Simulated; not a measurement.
# Lu2O2Br2, r2SCAN: a self-consistent calculation at fixed positions

Program: an electronic-structure code (development build), plane waves with its own PAW datasets. The cell is a known structure type with other elements put in, then strained and with its atoms displaced. It was generated, and needn't be a real material.

## Input

Lengths are in Å, energies in eV and positions fractional. Keys for the starting density, mixing and convergence are left out.

```yaml
crystal:
  lattice:
    - [3.876285, 0.053842, -0.017623]
    - [0.053842, 3.8765, 0.032215]
    - [-0.033426, 0.061103, 7.521557]
  atoms:
    - { symbol: Lu, position: [0.013139, 0.495457, 0.156373] }
    - { symbol: Lu, position: [0.513991, 0.981662, 0.841775] }
    - { symbol: O, position: [0.005367, 0.986838, 0.003496] }
    - { symbol: O, position: [0.484614, 0.494576, 0.007508] }
    - { symbol: Br, position: [0.021608, 0.515485, 0.65136] }
    - { symbol: Br, position: [0.494322, 0.029246, 0.355098] }
kpoints:
  mp_grid: { grid: [5, 5, 3], shift: [0.0, 0.0, 0.5] }
magnetization:
  spin_polarized: false
scf:
  occupations: { method: cold, width: 0.0235 }
  lower_state_search: "off"
hamiltonian:
  pseudopotentials: { kind: paw }
  xc: r2scan
basis:
  ecutwfc: 500
```

## Result

- Free energy: -36223.3124 eV per cell, -6037.2187 eV per atom (its zero depends on the PAW datasets)
- Energy extrapolated to zero smearing: -36223.3124 eV per cell
- Valence electrons: 76
- k-points at the start of the run: 38
- Spin: not polarised

Electrons near each atom are the smooth valence density's integral over a sphere (radii in Å: Lu 1.40, O 0.95, Br 1.40). The spheres may overlap, only waves up to 11 Å⁻¹ are summed, and the values aren't ionic charges.

| Atom | Electrons |
|---|---|
| Lu 1 | 22.91 |
| Lu 2 | 22.81 |
| O 3 | 5.77 |
| O 4 | 5.77 |
| Br 5 | 6.18 |
| Br 6 | 6.17 |

Long-wave Fourier components of the smooth valence density, as its integral over the cell times exp(-iG·r), in electrons:

| h k l | d, Å | Re | Im |
|---|---|---|---|
| 0 0 1 | 7.521 | 29.8 | -0.13 |
| 1 0 0 | 3.875 | 0.00 | -1.30 |
| 0 1 0 | 3.875 | -0.19 | 1.56 |
| 0 0 2 | 3.760 | -7.08 | -0.80 |
| 0 1 1 | 3.468 | -3.44 | 26.4 |
| 1 0 -1 | 3.458 | 2.71 | 24.5 |
| 1 0 1 | 3.432 | -1.98 | -24.9 |
| 0 1 -1 | 3.421 | 2.69 | -23.7 |
| 1 1 0 | 2.779 | -28.9 | 2.15 |
| 0 1 2 | 2.721 | -1.58 | 34.1 |
| 1 0 -2 | 2.711 | 2.97 | 33.4 |
| 1 -1 0 | 2.703 | -27.8 | 4.40 |
| 1 0 2 | 2.686 | -2.58 | -34.1 |
| 0 1 -2 | 2.676 | 1.37 | -34.2 |

This state isn't known to be the ground state.
